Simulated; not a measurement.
# Ag2F6Rb2, PBE: a self-consistent calculation at fixed positions

Program: an electronic-structure code (development build), plane waves with its own PAW datasets. The cell is strained, with displaced atoms. It was generated, and needn't be a real material.

## Input

Lengths are in Å, energies in eV and positions fractional. Keys for the starting density, mixing and convergence are left out.

```yaml
crystal:
  lattice:
    - [-3.388157, 3.217971, 4.402267]
    - [3.009459, -3.127009, 4.049743]
    - [3.262928, 3.00178, -4.333991]
  atoms:
    - { symbol: Ag, position: [0.500965, 0.978146, 0.494004] }
    - { symbol: Ag, position: [0.008393, 0.490892, 0.50687] }
    - { symbol: F, position: [0.729788, 0.213801, 0.476966] }
    - { symbol: F, position: [0.228184, 0.730175, 0.484281] }
    - { symbol: Rb, position: [0.270339, 0.265407, 0.047292] }
    - { symbol: Rb, position: [0.762671, 0.774198, 0.998224] }
    - { symbol: F, position: [0.72065, 0.218473, 0.967296] }
    - { symbol: F, position: [0.194802, 0.303432, 0.490321] }
    - { symbol: F, position: [0.260424, 0.771629, 0.041512] }
    - { symbol: F, position: [0.794433, 0.736364, 0.523852] }
kpoints:
  mp_grid: { grid: [4, 4, 4], shift: [0.0, 0.0, 0.0] }
magnetization:
  spin_polarized: false
scf:
  occupations: { method: fermi_dirac }
  lower_state_search: "off"
hamiltonian:
  pseudopotentials: { kind: paw }
  xc: pbe
basis:
  ecutwfc: 420
```

## Result

- Free energy: -26565.9536 eV per cell, -2656.5954 eV per atom (its zero depends on the PAW datasets)
- Energy extrapolated to zero smearing: -26565.9211 eV per cell
- Valence electrons: 98
- k-points at the start of the run: 36
- Spin: not polarised

Electrons near each atom are the smooth valence density's integral over a sphere (radii in Å: Ag 1.40, F 0.96, Rb 1.40). The spheres may overlap, only waves up to 11 Å⁻¹ are summed, and the values aren't ionic charges.

| Atom | Electrons |
|---|---|
| Ag 1 | 18.24 |
| Ag 2 | 18.85 |
| F 3 | 6.69 |
| F 4 | 6.69 |
| Rb 5 | 7.46 |
| Rb 6 | 7.46 |
| F 7 | 6.69 |
| F 8 | 6.88 |
| F 9 | 6.71 |
| F 10 | 6.68 |

Long-wave Fourier components of the smooth valence density, as the integral over the cell of the density times exp(-iG·r), in electrons:

| h k l | d, Å | Re | Im |
|---|---|---|---|
| 1 0 -1 | 5.249 | 0.12 | -0.62 |
| 1 0 0 | 5.048 | 2.07 | -0.59 |
| 0 1 -1 | 4.957 | 5.07 | -0.40 |
| 0 1 0 | 4.818 | 0.42 | 1.77 |
| 1 -1 0 | 4.495 | -33.0 | 6.04 |
| 0 0 1 | 4.324 | -31.5 | -2.90 |
| 1 1 -1 | 4.213 | 31.2 | 1.70 |
| 2 0 -1 | 3.201 | -25.3 | 3.04 |
| 1 -1 -1 | 3.125 | 24.3 | -6.25 |
| 1 -1 1 | 3.108 | 25.0 | -4.51 |
| 1 1 -2 | 3.093 | -22.9 | -0.04 |
| 0 2 -1 | 2.961 | -23.3 | -4.44 |
| 1 1 0 | 2.947 | -22.6 | 5.38 |
| 2 -1 -1 | 2.764 | -6.72 | -1.05 |

This state isn't known to be the ground state.
